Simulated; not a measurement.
# O6CoReSr2, LDA: a self-consistent calculation at fixed positions

Program: an electronic-structure code (development build), plane waves with its own PAW datasets. The cell is strained, with displaced atoms. It was generated, and needn't be a real material.

## Input

Lengths are in Å, energies in eV and positions fractional. Keys for the starting density, mixing and convergence are left out.

```yaml
crystal:
  lattice:
    - [0.02443, 5.596671, -0.115778]
    - [5.61874, 0.02443, 0.015316]
    - [2.810639, 2.893294, -3.968922]
  atoms:
    - { symbol: O, position: [0.243986, 0.310377, 0.933587] }
    - { symbol: O, position: [0.277334, 0.7208, 0.008457] }
    - { symbol: O, position: [0.764101, 0.7014, 0.007288] }
    - { symbol: O, position: [0.724336, 0.251163, 0.970455] }
    - { symbol: Co, position: [0.939737, 0.008485, 0.044785] }
    - { symbol: Re, position: [0.490796, 0.454381, 0.0293] }
    - { symbol: Sr, position: [0.742831, 0.221303, 0.491412] }
    - { symbol: Sr, position: [0.256865, 0.786323, 0.492929] }
    - { symbol: O, position: [0.222119, 0.229127, 0.533052] }
    - { symbol: O, position: [0.74392, 0.716288, 0.52949] }
kpoints:
  mp_grid: { grid: [4, 4, 5], shift: [0.0, 0.5, 0.5] }
magnetization:
  spin_polarized: true
  magnetic_field: 46.98
scf:
  occupations: { method: fermi_dirac }
hamiltonian:
  pseudopotentials: { kind: paw }
  xc: lda
basis:
  ecutwfc: 420
```

## Result

- Free energy: -25895.1337 eV per cell, -2589.5134 eV per atom (its zero depends on the PAW datasets)
- Energy extrapolated to zero smearing: -25895.0829 eV per cell
- Valence electrons: 88
- k-points at the start of the run: 40
- Spin: collinear
- Total spin moment of the cell: about 2.1 μB

Electrons near each atom are the smooth valence density's integral over a sphere (radii in Å: O 0.95, Co 1.39, Re 1.40, Sr 1.40). The spheres may overlap, only waves up to 11 Å⁻¹ are summed, and the values aren't ionic charges. The spin moments are the program's own, from other spheres that don't overlap.

| Atom | Electrons | Spin moment, μB |
|---|---|---|
| O 1 | 5.66 | 0.03 |
| O 2 | 5.67 | 0.01 |
| O 3 | 5.65 | 0.01 |
| O 4 | 5.89 | 0.05 |
| Co 5 | 17.07 | 2.02 |
| Re 6 | 14.88 | -0.13 |
| Sr 7 | 8.05 | -0.01 |
| Sr 8 | 8.10 | -0.01 |
| O 9 | 5.66 | 0.03 |
| O 10 | 5.70 | 0.11 |

Long-wave Fourier components of the smooth valence density, as its integral over the cell times exp(-iG·r), in electrons:

| h k l | d, Å | Re | Im |
|---|---|---|---|
| 1 0 1 | 4.644 | 3.70 | 3.12 |
| 0 1 0 | 4.578 | 1.67 | -3.84 |
| 0 1 1 | 4.553 | -0.40 | -6.05 |
| 1 0 0 | 4.464 | 1.65 | 4.71 |
| 1 1 1 | 3.982 | 22.1 | 2.98 |
| 1 -1 0 | 3.946 | 20.3 | 3.63 |
| 0 0 1 | 3.916 | 21.0 | -1.83 |
| 1 1 2 | 2.829 | 19.0 | -2.31 |
| 1 -1 1 | 2.828 | 17.9 | 3.26 |
| 0 2 1 | 2.809 | 18.3 | -3.42 |
| 2 0 1 | 2.796 | 19.4 | 4.09 |
| 1 1 0 | 2.757 | 18.4 | 5.01 |
| 1 -1 -1 | 2.734 | 15.9 | 6.06 |
| 2 1 2 | 2.417 | -3.09 | -0.05 |

This state isn't known to be the ground state.
